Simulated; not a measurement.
# NaS, PBE: a self-consistent calculation at fixed positions

Program: an electronic-structure code (development build), plane waves with its own PAW datasets. The cell is a known structure type with other elements put in, at an estimated volume. It was generated, and needn't be a real material.

## Input

Lengths are in Å, energies in eV and positions fractional. Keys for the starting density, mixing and convergence are left out.

```yaml
crystal:
  lattice:
    - [0.0, 2.788468, 2.788468]
    - [2.788468, 0.0, 2.788468]
    - [2.788468, 2.788468, 0.0]
  atoms:
    - { symbol: Na, position: [0.0, 0.0, 0.0] }
    - { symbol: S, position: [0.5, 0.5, 0.5] }
kpoints:
  mp_grid: { grid: [6, 6, 6], shift: [0.0, 0.0, 0.0] }
magnetization:
  spin_polarized: false
scf:
  occupations: { method: fermi_dirac }
  lower_state_search: "off"
hamiltonian:
  pseudopotentials: { kind: paw }
  xc: pbe
basis:
  ecutwfc: 420
```

## Result

- Free energy: -2389.1249 eV per cell, -1194.5624 eV per atom (its zero depends on the PAW datasets)
- Energy extrapolated to zero smearing: -2389.0715 eV per cell
- Valence electrons: 15
- k-points at the start of the run: 16
- Spin: not polarised

Electrons near each atom are the smooth valence density's integral over a sphere (radii in Å: Na 1.40, S 1.32). The spheres may overlap, only waves up to 11 Å⁻¹ are summed, and the values aren't ionic charges.

| Atom | Electrons |
|---|---|
| Na 1 | 8.37 |
| S 2 | 5.07 |

Long-wave Fourier components of the smooth valence density, as its integral over the cell times exp(-iG·r), in electrons:

| h k l | d, Å | Re | Im |
|---|---|---|---|
| 0 0 1 | 3.220 | 3.93 | 0.00 |
| 0 1 0 | 3.220 | 3.93 | 0.00 |
| 1 0 0 | 3.220 | 3.93 | 0.00 |
| 1 1 1 | 3.220 | 3.93 | 0.00 |
| 0 1 1 | 2.788 | 8.69 | 0.00 |
| 1 0 1 | 2.788 | 8.69 | 0.00 |
| 1 1 0 | 2.788 | 8.69 | 0.00 |
| 0 1 -1 | 1.972 | 6.00 | 0.00 |
| 1 0 -1 | 1.972 | 6.00 | 0.00 |
| 1 1 2 | 1.972 | 6.00 | 0.00 |
| 1 2 1 | 1.972 | 6.00 | 0.00 |
| 1 -1 0 | 1.972 | 6.00 | 0.00 |
| 2 1 1 | 1.972 | 6.00 | 0.00 |
| 0 1 2 | 1.681 | 4.34 | 0.00 |

This state isn't known to be the ground state.
